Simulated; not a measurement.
# Mg2Fe2N6, a composed functional: a self-consistent calculation at fixed positions

Program: an electronic-structure code (development build), plane waves with its own PAW datasets. The cell is a known structure type with other elements put in, at an estimated volume. It was generated, and needn't be a real material.

## Input

Lengths are in Å, energies in eV and positions fractional. Keys for the starting density, mixing and convergence are left out.

```yaml
crystal:
  lattice:
    - [2.35912235, -4.56583839, 0.0]
    - [2.35912235, -1.67344937, -4.24811158]
    - [5.59790375, 0.0, 0.0]
  atoms:
    - { symbol: Mg, position: [0.642, 0.642, 0.074] }
    - { symbol: Mg, position: [0.358, 0.358, 0.926] }
    - { symbol: Fe, position: [0.858, 0.858, 0.426] }
    - { symbol: Fe, position: [0.142, 0.142, 0.574] }
    - { symbol: "N", position: [0.055, 0.75, 0.75] }
    - { symbol: "N", position: [0.445, 0.055, 0.75] }
    - { symbol: "N", position: [0.75, 0.445, 0.75] }
    - { symbol: "N", position: [0.945, 0.25, 0.25] }
    - { symbol: "N", position: [0.555, 0.945, 0.25] }
    - { symbol: "N", position: [0.25, 0.555, 0.25] }
kpoints:
  mp_grid: { grid: [4, 4, 4], shift: [0.0, 0.0, 0.5] }
magnetization:
  spin_polarized: false
scf:
  occupations: { method: fermi_dirac }
  lower_state_search: "off"
hamiltonian:
  pseudopotentials: { kind: paw }
  xc: { exchange: { rpbe: 0.29, b88: 0.71 }, correlation: pbe }
basis:
  ecutwfc: 420
```

## Result

- Free energy: -15128.8188 eV per cell, -1512.8819 eV per atom (its zero depends on the PAW datasets)
- Energy extrapolated to zero smearing: -15128.6628 eV per cell
- Valence electrons: 82
- k-points at the start of the run: 12
- Spin: not polarised

Electrons near each atom are the smooth valence density's integral over a sphere (radii in Å: Mg 1.40, Fe 1.40, N 1.02). The spheres may overlap, only waves up to 11 Å⁻¹ are summed, and the values aren't ionic charges.

| Atom | Electrons |
|---|---|
| Mg 1 | 9.96 |
| Mg 2 | 9.96 |
| Fe 3 | 16.01 |
| Fe 4 | 16.01 |
| N 5 | 4.62 |
| N 6 | 4.62 |
| N 7 | 4.62 |
| N 8 | 4.62 |
| N 9 | 4.62 |
| N 10 | 4.62 |

Long-wave Fourier components of the smooth valence density, as its integral over the cell times exp(-iG·r), in electrons:

| h k l | d, Å | Re | Im |
|---|---|---|---|
| 0 0 1 | 4.747 | -9.30 | 0.00 |
| 0 1 0 | 4.248 | 6.33 | 0.00 |
| 1 0 0 | 4.248 | 6.33 | 0.00 |
| 1 1 1 | 4.248 | 6.33 | 0.00 |
| 0 1 1 | 3.774 | -11.1 | 0.00 |
| 1 0 1 | 3.774 | -11.1 | 0.00 |
| 1 1 0 | 3.774 | -11.1 | 0.00 |
| 0 1 -1 | 2.780 | -30.1 | 0.00 |
| 1 0 -1 | 2.780 | -30.1 | 0.00 |
| 1 1 2 | 2.780 | -30.1 | 0.00 |
| 2 1 1 | 2.570 | 25.3 | 0.00 |
| 1 2 1 | 2.570 | 25.3 | 0.00 |
| 1 -1 0 | 2.570 | 25.3 | 0.00 |
| 0 1 2 | 2.399 | -1.66 | 0.00 |

This state isn't known to be the ground state.
